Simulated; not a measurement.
# La2O8Eu2, PBE: a self-consistent calculation at fixed positions

Program: an electronic-structure code (development build), plane waves with its own PAW datasets. The cell is disordered. It was generated, and needn't be a real material.

## Input

Lengths are in Å, energies in eV and positions fractional. Keys for the starting density, mixing and convergence are left out.

```yaml
crystal:
  lattice:
    - [6.313695, -0.012285, 1.036079]
    - [1.086985, 5.269214, -0.762937]
    - [-0.045575, 0.163135, 6.091312]
  atoms:
    - { symbol: La, position: [0.856568, 0.455647, 0.669555] }
    - { symbol: La, position: [0.26187, 0.615565, 0.956083] }
    - { symbol: O, position: [0.811855, 0.87302, 0.285968] }
    - { symbol: O, position: [0.936222, 0.547991, 0.251749] }
    - { symbol: O, position: [0.855502, 0.921944, 0.568465] }
    - { symbol: O, position: [0.068501, 0.057757, 0.35854] }
    - { symbol: O, position: [0.591022, 0.210507, 0.485058] }
    - { symbol: O, position: [0.715903, 0.5829, 0.106367] }
    - { symbol: O, position: [0.013989, 0.041567, 0.863953] }
    - { symbol: O, position: [0.215463, 0.38991, 0.319715] }
    - { symbol: Eu, position: [0.603215, 0.048384, 0.969324] }
    - { symbol: Eu, position: [0.427746, 0.808914, 0.44967] }
kpoints:
  mp_grid: { grid: [3, 4, 3], shift: [0.5, 0.5, 0.0] }
magnetization:
  spin_polarized: false
scf:
  occupations: { method: fermi_dirac }
  lower_state_search: "off"
hamiltonian:
  pseudopotentials: { kind: paw }
  xc: pbe
basis:
  ecutwfc: 420
```

## Result

- Free energy: -34548.6634 eV per cell, -2879.0553 eV per atom (its zero depends on the PAW datasets)
- Energy extrapolated to zero smearing: -34547.7742 eV per cell
- Valence electrons: 104
- k-points at the start of the run: 18
- Spin: not polarised

Electrons near each atom are the smooth valence density's integral over a sphere (radii in Å: La 1.40, O 0.95, Eu 1.40). The spheres may overlap, only waves up to 11 Å⁻¹ are summed, and the values aren't ionic charges.

| Atom | Electrons |
|---|---|
| La 1 | 8.13 |
| La 2 | 8.17 |
| O 3 | 5.35 |
| O 4 | 5.37 |
| O 5 | 5.37 |
| O 6 | 5.32 |
| O 7 | 5.41 |
| O 8 | 5.47 |
| O 9 | 5.42 |
| O 10 | 5.37 |
| Eu 11 | 14.69 |
| Eu 12 | 14.67 |

Long-wave Fourier components of the smooth valence density, as its integral over the cell times exp(-iG·r), in electrons:

| h k l | d, Å | Re | Im |
|---|---|---|---|
| 1 0 0 | 6.201 | -3.07 | 12.6 |
| 0 0 1 | 5.956 | -5.58 | -10.3 |
| 0 1 0 | 5.295 | 11.4 | 9.97 |
| 1 0 1 | 4.738 | -5.27 | 3.62 |
| 1 1 0 | 4.479 | -5.54 | 3.02 |
| 0 1 -1 | 4.281 | -8.25 | -7.84 |
| 1 0 -1 | 3.957 | 2.21 | 4.09 |
| 0 1 1 | 3.697 | 3.79 | 0.94 |
| 1 -1 0 | 3.688 | -9.38 | 11.2 |
| 1 1 1 | 3.588 | -4.19 | 20.9 |
| 1 1 -1 | 3.571 | -1.81 | 1.37 |
| 1 -1 1 | 3.476 | -1.51 | -7.03 |
| 2 0 0 | 3.100 | 3.87 | 1.23 |
| 0 0 2 | 2.978 | 13.6 | 15.1 |

This state isn't known to be the ground state.
